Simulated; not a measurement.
# Os2O4, a composed functional: a self-consistent calculation at fixed positions

Program: an electronic-structure code (development build), plane waves with its own PAW datasets. The cell matches entry 9007542 of the Crystallography Open Database, at 1.017 times its volume per atom.

## Input

Lengths are in Å, energies in eV and positions fractional. Keys for the starting density, mixing and convergence are left out.

```yaml
crystal:
  lattice:
    - [4.526026, 0.0, 0.0]
    - [0.0, 4.526026, 0.0]
    - [0.0, 0.0, 3.202101]
  atoms:
    - { symbol: Os, position: [0.0, 0.0, 0.0], spin: 2.0 }
    - { symbol: Os, position: [0.5, 0.5, 0.5], spin: 2.0 }
    - { symbol: O, position: [0.3081, 0.3081, 0.0], spin: 0.0 }
    - { symbol: O, position: [0.1919, 0.8081, 0.5], spin: 0.0 }
    - { symbol: O, position: [0.6919, 0.6919, 0.0], spin: 0.0 }
    - { symbol: O, position: [0.8081, 0.1919, 0.5], spin: 0.0 }
kpoints:
  mp_grid: { grid: [4, 4, 6], shift: [0, 0, 0] }
magnetization:
  spin_polarized: true
scf:
  occupations: { method: fermi_dirac }
hamiltonian:
  pseudopotentials: { kind: paw }
  xc:
    exchange: hjs_pbesol
    correlation: pbesol
    exx: { coeff: 0.272, omega: 0.269 }
basis:
  ecutwfc: 420
```

## Result

- Free energy: -24826.1481 eV per cell, -4137.6914 eV per atom (its zero depends on the PAW datasets)
- Energy extrapolated to zero smearing: -24826.1447 eV per cell
- Valence electrons: 56
- k-points at the start of the run: 24
- Spin: collinear
- Total spin moment of the cell: about 0.0 μB

Electrons near each atom are the smooth valence density's integral over a sphere (radii in Å: Os 1.40, O 0.95). The spheres may overlap, only waves up to 11 Å⁻¹ are summed, and the values aren't ionic charges. The spin moments are the program's own, from other spheres that don't overlap.

| Atom | Electrons | Spin moment, μB |
|---|---|---|
| Os 1 | 15.26 | 0.90 |
| Os 2 | 15.26 | -0.90 |
| O 3 | 5.81 | -0.01 |
| O 4 | 5.81 | 0.01 |
| O 5 | 5.81 | -0.01 |
| O 6 | 5.81 | 0.01 |

Long-wave Fourier components of the smooth valence density, as its integral over the cell times exp(-iG·r), in electrons:

| h k l | d, Å | Re | Im |
|---|---|---|---|
| 1 1 0 | 3.200 | 21.1 | 0.00 |
| 1 -1 0 | 3.200 | 21.1 | 0.00 |
| 0 1 1 | 2.614 | 9.61 | 0.00 |
| 0 1 -1 | 2.614 | 9.61 | 0.00 |
| 1 0 1 | 2.614 | 9.61 | 0.00 |
| 1 0 -1 | 2.614 | 9.61 | 0.00 |
| 1 1 1 | 2.264 | -12.0 | 0.00 |
| 1 1 -1 | 2.264 | -12.0 | 0.00 |
| 1 -1 1 | 2.264 | 12.0 | 0.00 |
| 1 -1 -1 | 2.264 | 12.0 | 0.00 |
| 0 2 0 | 2.263 | 2.25 | 0.00 |
| 2 0 0 | 2.263 | 2.25 | 0.00 |
| 1 2 0 | 2.024 | 7.83 | 0.00 |
| 1 -2 0 | 2.024 | -7.83 | 0.00 |

This state isn't known to be the ground state.
